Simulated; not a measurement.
# S2TlCo2Ni3Zr3Si3, r2SCAN: a self-consistent calculation at fixed positions

Program: an electronic-structure code (development build), plane waves with its own PAW datasets. The cell is a stack of two films. It was generated, and needn't be a real material.

## Input

Lengths are in Å, energies in eV and positions fractional. Keys for the starting density, mixing and convergence are left out.

```yaml
crystal:
  lattice:
    - [7.802392, 0.02461, 0.009406]
    - [-0.394723, 3.611564, 0.012977]
    - [0.010736, 0.032474, 8.810529]
  atoms:
    - { symbol: S, position: [0.049507, 0.78718, 0.215817] }
    - { symbol: S, position: [0.397905, 0.448213, 0.16447] }
    - { symbol: Tl, position: [0.729469, 0.174632, 0.190449] }
    - { symbol: Co, position: [0.170421, 0.331227, 0.076339] }
    - { symbol: Co, position: [0.308966, 0.909389, 0.26691] }
    - { symbol: Ni, position: [0.104012, 0.156779, 0.595435] }
    - { symbol: Ni, position: [0.585541, 0.193074, 0.880095] }
    - { symbol: Ni, position: [0.449743, 0.226054, 0.458764] }
    - { symbol: Zr, position: [0.90561, 0.743664, 0.749217] }
    - { symbol: Zr, position: [0.403443, 0.685425, 0.706495] }
    - { symbol: Zr, position: [0.748132, 0.6849, 0.427731] }
    - { symbol: Si, position: [0.206081, 0.625169, 0.450899] }
    - { symbol: Si, position: [0.679829, 0.164793, 0.656052] }
    - { symbol: Si, position: [0.200573, 0.174665, 0.83018] }
kpoints:
  mp_grid: { grid: [3, 5, 2], shift: [0.0, 0.0, 0.0] }
magnetization:
  spin_polarized: false
scf:
  occupations: { method: fermi_dirac }
  lower_state_search: "off"
hamiltonian:
  pseudopotentials: { kind: paw }
  xc: r2scan
basis:
  ecutwfc: 500
```

## Result

- Free energy: -55570.8944 eV per cell, -3969.3496 eV per atom (its zero depends on the PAW datasets)
- Energy extrapolated to zero smearing: -55570.7091 eV per cell
- Valence electrons: 161
- k-points at the start of the run: 16
- Spin: not polarised

Electrons near each atom are the smooth valence density's integral over a sphere (radii in Å: S 1.32, Tl 1.40, Co 1.39, Ni 1.38, Zr 1.40, Si 1.40). The spheres may overlap, only waves up to 11 Å⁻¹ are summed, and the values aren't ionic charges.

| Atom | Electrons |
|---|---|
| S 1 | 5.55 |
| S 2 | 5.90 |
| Tl 3 | 11.39 |
| Co 4 | 17.17 |
| Co 5 | 17.81 |
| Ni 6 | 18.01 |
| Ni 7 | 17.59 |
| Ni 8 | 17.74 |
| Zr 9 | 10.03 |
| Zr 10 | 10.10 |
| Zr 11 | 10.03 |
| Si 12 | 3.88 |
| Si 13 | 3.89 |
| Si 14 | 3.67 |

Long-wave Fourier components of the smooth valence density, as its integral over the cell times exp(-iG·r), in electrons:

| h k l | d, Å | Re | Im |
|---|---|---|---|
| 0 0 1 | 8.810 | -13.7 | -6.12 |
| 1 0 0 | 7.759 | -15.8 | -22.4 |
| 1 0 1 | 5.832 | -10.3 | 7.54 |
| 1 0 -1 | 5.814 | 14.9 | -0.29 |
| 0 0 2 | 4.405 | -8.70 | -8.75 |
| 2 0 0 | 3.879 | -5.67 | -11.8 |
| 1 0 2 | 3.836 | -23.3 | -33.8 |
| 1 0 -2 | 3.825 | 20.0 | 28.8 |
| 0 1 0 | 3.613 | 16.4 | -32.0 |
| 2 0 1 | 3.555 | 0.65 | 10.1 |
| 2 0 -1 | 3.546 | -20.6 | -45.0 |
| 1 -1 0 | 3.416 | 3.55 | -15.6 |
| 0 1 1 | 3.351 | -5.51 | -10.1 |
| 0 1 -1 | 3.334 | -10.6 | -5.28 |

This state isn't known to be the ground state.
